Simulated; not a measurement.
# PBO4, PBE: a self-consistent calculation at fixed positions

Program: an electronic-structure code (development build), plane waves with its own PAW datasets. The cell is a slab in vacuum. It was generated, and needn't be a real material.

## Input

Lengths are in Å, energies in eV and positions fractional. Keys for the starting density, mixing and convergence are left out.

```yaml
crystal:
  lattice:
    - [4.456504, 0.0, 0.0]
    - [-2.033302, 3.844303, 0.0]
    - [0.0, 0.0, 13.336688]
  atoms:
    - { symbol: P, position: [0.756705, 0.15556, 0.153804] }
    - { symbol: B, position: [0.39749, 0.470971, 0.223746] }
    - { symbol: O, position: [0.636107, 0.349183, 0.227401] }
    - { symbol: O, position: [0.085667, 0.190042, 0.188439] }
    - { symbol: O, position: [0.492259, 0.759919, 0.152152] }
    - { symbol: O, position: [0.798968, 0.317172, 0.047171] }
kpoints:
  mp_grid: { grid: [5, 5, 1], shift: [0.0, 0.5, 0.0] }
magnetization:
  spin_polarized: false
scf:
  occupations: { method: fermi_dirac }
  lower_state_search: "off"
hamiltonian:
  pseudopotentials: { kind: paw }
  xc: pbe
basis:
  ecutwfc: 420
```

## Result

- Free energy: -3181.4488 eV per cell, -530.2415 eV per atom (its zero depends on the PAW datasets)
- Energy extrapolated to zero smearing: -3181.4482 eV per cell
- Valence electrons: 32
- k-points at the start of the run: 13
- Spin: not polarised

Electrons near each atom are the smooth valence density's integral over a sphere (radii in Å: P 1.39, B 1.15, O 0.95). The spheres may overlap, only waves up to 11 Å⁻¹ are summed, and the values aren't ionic charges.

| Atom | Electrons |
|---|---|
| P 1 | 9.78 |
| B 2 | 4.54 |
| O 3 | 6.07 |
| O 4 | 6.09 |
| O 5 | 5.94 |
| O 6 | 5.72 |

Long-wave Fourier components of the smooth valence density, as its integral over the cell times exp(-iG·r), in electrons:

| h k l | d, Å | Re | Im |
|---|---|---|---|
| 0 0 1 | 13.337 | 15.4 | -24.3 |
| 0 0 2 | 6.668 | -10.0 | -18.4 |
| 0 0 3 | 4.446 | -12.2 | 2.28 |
| 1 0 0 | 3.939 | -3.59 | 7.37 |
| 0 1 0 | 3.844 | -3.09 | -10.6 |
| 1 0 1 | 3.778 | 3.17 | 9.10 |
| 1 0 -1 | 3.778 | -3.98 | 1.18 |
| 1 -1 0 | 3.770 | -3.29 | 4.42 |
| 0 1 1 | 3.694 | -8.45 | -2.95 |
| 0 1 -1 | 3.694 | 6.24 | -6.85 |
| 1 -1 1 | 3.628 | -1.10 | 3.14 |
| 1 -1 -1 | 3.628 | -7.90 | 3.98 |
| 1 0 2 | 3.392 | 6.96 | 4.16 |
| 1 0 -2 | 3.392 | 0.67 | 0.26 |

This state isn't known to be the ground state.
